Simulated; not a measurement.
# Ag2Sb4Ba2, r2SCAN: a self-consistent calculation at fixed positions

Program: an electronic-structure code (development build), plane waves with its own PAW datasets. The cell is a known structure type with other elements put in, at an estimated volume. It was generated, and needn't be a real material.

## Input

Lengths are in Å, energies in eV and positions fractional. Keys for the starting density, mixing and convergence are left out.

```yaml
crystal:
  lattice:
    - [0.0, 4.595369, 0.0]
    - [4.595369, 0.0, 0.0]
    - [2.297685, 2.297685, -12.345617]
  atoms:
    - { symbol: Ag, position: [0.75, 0.25, 0.5] }
    - { symbol: Ag, position: [0.25, 0.75, 0.5] }
    - { symbol: Sb, position: [0.5, 0.0, 0.0] }
    - { symbol: Sb, position: [0.0, 0.5, 0.0] }
    - { symbol: Sb, position: [0.3179, 0.3179, 0.3642] }
    - { symbol: Sb, position: [0.6821, 0.6821, 0.6358] }
    - { symbol: Ba, position: [0.1123, 0.1123, 0.7754] }
    - { symbol: Ba, position: [0.8877, 0.8877, 0.2246] }
kpoints:
  mp_grid: { grid: [4, 4, 2], shift: [0.5, 0.5, 0.5] }
magnetization:
  spin_polarized: false
scf:
  occupations: { method: fermi_dirac }
  lower_state_search: "off"
hamiltonian:
  pseudopotentials: { kind: paw }
  xc: r2scan
basis:
  ecutwfc: 500
```

## Result

- Free energy: -53138.0897 eV per cell, -6642.2612 eV per atom (its zero depends on the PAW datasets)
- Energy extrapolated to zero smearing: -53137.9876 eV per cell
- Valence electrons: 118
- k-points at the start of the run: 10
- Spin: not polarised

Electrons near each atom are the smooth valence density's integral over a sphere (radii in Å: Ag 1.40, Sb 1.40, Ba 1.40). The spheres may overlap, only waves up to 11 Å⁻¹ are summed, and the values aren't ionic charges.

| Atom | Electrons |
|---|---|
| Ag 1 | 18.04 |
| Ag 2 | 18.04 |
| Sb 3 | 13.01 |
| Sb 4 | 13.01 |
| Sb 5 | 13.12 |
| Sb 6 | 13.12 |
| Ba 7 | 7.34 |
| Ba 8 | 7.34 |

Long-wave Fourier components of the smooth valence density, as its integral over the cell times exp(-iG·r), in electrons:

| h k l | d, Å | Re | Im |
|---|---|---|---|
| 0 0 1 | 12.346 | -24.2 | 0.00 |
| 0 0 2 | 6.173 | 42.6 | 0.00 |
| 0 1 0 | 4.518 | -0.79 | 0.00 |
| 0 1 1 | 4.518 | -0.79 | 0.00 |
| 1 0 0 | 4.518 | -0.79 | 0.00 |
| 1 0 1 | 4.518 | -0.79 | 0.00 |
| 0 0 3 | 4.115 | 5.23 | 0.00 |
| 0 1 2 | 4.012 | 15.6 | 0.00 |
| 1 0 2 | 4.012 | 15.6 | 0.00 |
| 0 1 -1 | 4.012 | 15.6 | 0.00 |
| 1 0 -1 | 4.012 | 15.6 | 0.00 |
| 0 1 3 | 3.364 | -23.9 | 0.00 |
| 1 0 3 | 3.364 | -23.9 | 0.00 |
| 0 1 -2 | 3.364 | -23.9 | 0.00 |

This state isn't known to be the ground state.
